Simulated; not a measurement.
# Co2GaB, LDA +U with spin-orbit coupling: a self-consistent calculation at fixed positions

Program: an electronic-structure code (development build), plane waves with its own PAW datasets. The cell is a known structure type with other elements put in, then strained and with its atoms displaced. It was generated, and needn't be a real material.

## Input

Lengths are in Å, energies in eV and positions fractional. Keys for the starting density, mixing and convergence are left out.

```yaml
crystal:
  lattice:
    - [-0.043457, 2.87307, 2.930677]
    - [2.847215, -0.009692, 2.896911]
    - [2.810202, 2.802291, 0.027322]
  atoms:
    - { symbol: Co, position: [0.273791, 0.206999, 0.286735], spin: 3, spin_axis: [0.70809, 0.70609, 0.00688] }
    - { symbol: Co, position: [0.759665, 0.759638, 0.734606], spin: 3, spin_axis: [0.70809, 0.70609, 0.00688] }
    - { symbol: Ga, position: [0.984142, 0.007738, 0.9957] }
    - { symbol: B, position: [0.478688, 0.520702, 0.513126] }
kpoints:
  mp_grid: { grid: [5, 5, 6], shift: [0.5, 0.5, 0.5] }
magnetization:
  noncollinear: true
  spin_orbit: true
scf:
  occupations: { method: methfessel_paxton, width: 0.1219 }
hamiltonian:
  pseudopotentials: { kind: paw_fr }
  xc: lda
  hubbard:
    projectors: all-electron-ortho-atomic
    sites: [{ species: Co, l: d, u_eff: 4.27 }]
basis:
  ecutwfc: 420
```

## Result

- Free energy: -13975.5459 eV per cell, -3493.8865 eV per atom (its zero depends on the PAW datasets)
- Energy extrapolated to zero smearing: -13975.5458 eV per cell
- Valence electrons: 50
- k-points at the start of the run: 150
- Spin: spinor wavefunctions
- Total spin moment of the cell: about (0.2, -0.5, 0.1) μB

Electrons near each atom are the smooth valence density's integral over a sphere (radii in Å: Co 1.39, Ga 1.40, B 1.15). The spheres may overlap, only waves up to 11 Å⁻¹ are summed, and the values aren't ionic charges. The spin moments are the program's own, under a smooth weight round each atom that overlaps its neighbours', so an atom can show some of a neighbour's spin and they needn't add up to the total.

| Atom | Electrons | Spin moment (x, y, z), μB |
|---|---|---|
| Co 1 | 16.81 | -0.33, 0.92, -0.10 |
| Co 2 | 16.65 | 0.59, -1.47, 0.17 |
| Ga 3 | 12.39 | 0.00, 0.01, 0.00 |
| B 4 | 2.38 | -0.01, 0.01, 0.00 |

Eigenvalues of the Hubbard occupation matrices (spin and orbital together):

- Co 1 3d: 0.10 0.79 0.82 0.84 0.88 0.89 0.90 0.91 0.92 0.92
- Co 2 3d: 0.18 0.20 0.88 0.89 0.90 0.93 0.93 0.94 0.97 0.97

Long-wave Fourier components of the smooth valence density, as its integral over the cell times exp(-iG·r), in electrons:

| h k l | d, Å | Re | Im |
|---|---|---|---|
| 1 0 0 | 3.364 | 6.89 | 0.81 |
| 0 1 0 | 3.312 | 12.5 | 0.11 |
| 1 1 1 | 3.296 | 9.17 | 0.86 |
| 0 0 1 | 3.255 | 3.71 | 0.60 |
| 1 1 0 | 2.900 | -14.5 | 0.46 |
| 0 1 1 | 2.850 | -14.6 | -1.39 |
| 1 0 1 | 2.841 | -13.8 | 5.35 |
| 2 1 1 | 2.051 | 26.6 | -2.07 |
| 1 -1 0 | 2.041 | 26.0 | -2.82 |
| 1 0 -1 | 2.034 | 26.6 | -0.14 |
| 1 2 1 | 2.031 | 26.7 | 0.85 |
| 0 1 -1 | 2.008 | 25.2 | 2.57 |
| 1 1 2 | 1.984 | 25.6 | -1.83 |
| 2 1 0 | 1.758 | 4.66 | 1.02 |

This state isn't known to be the ground state.
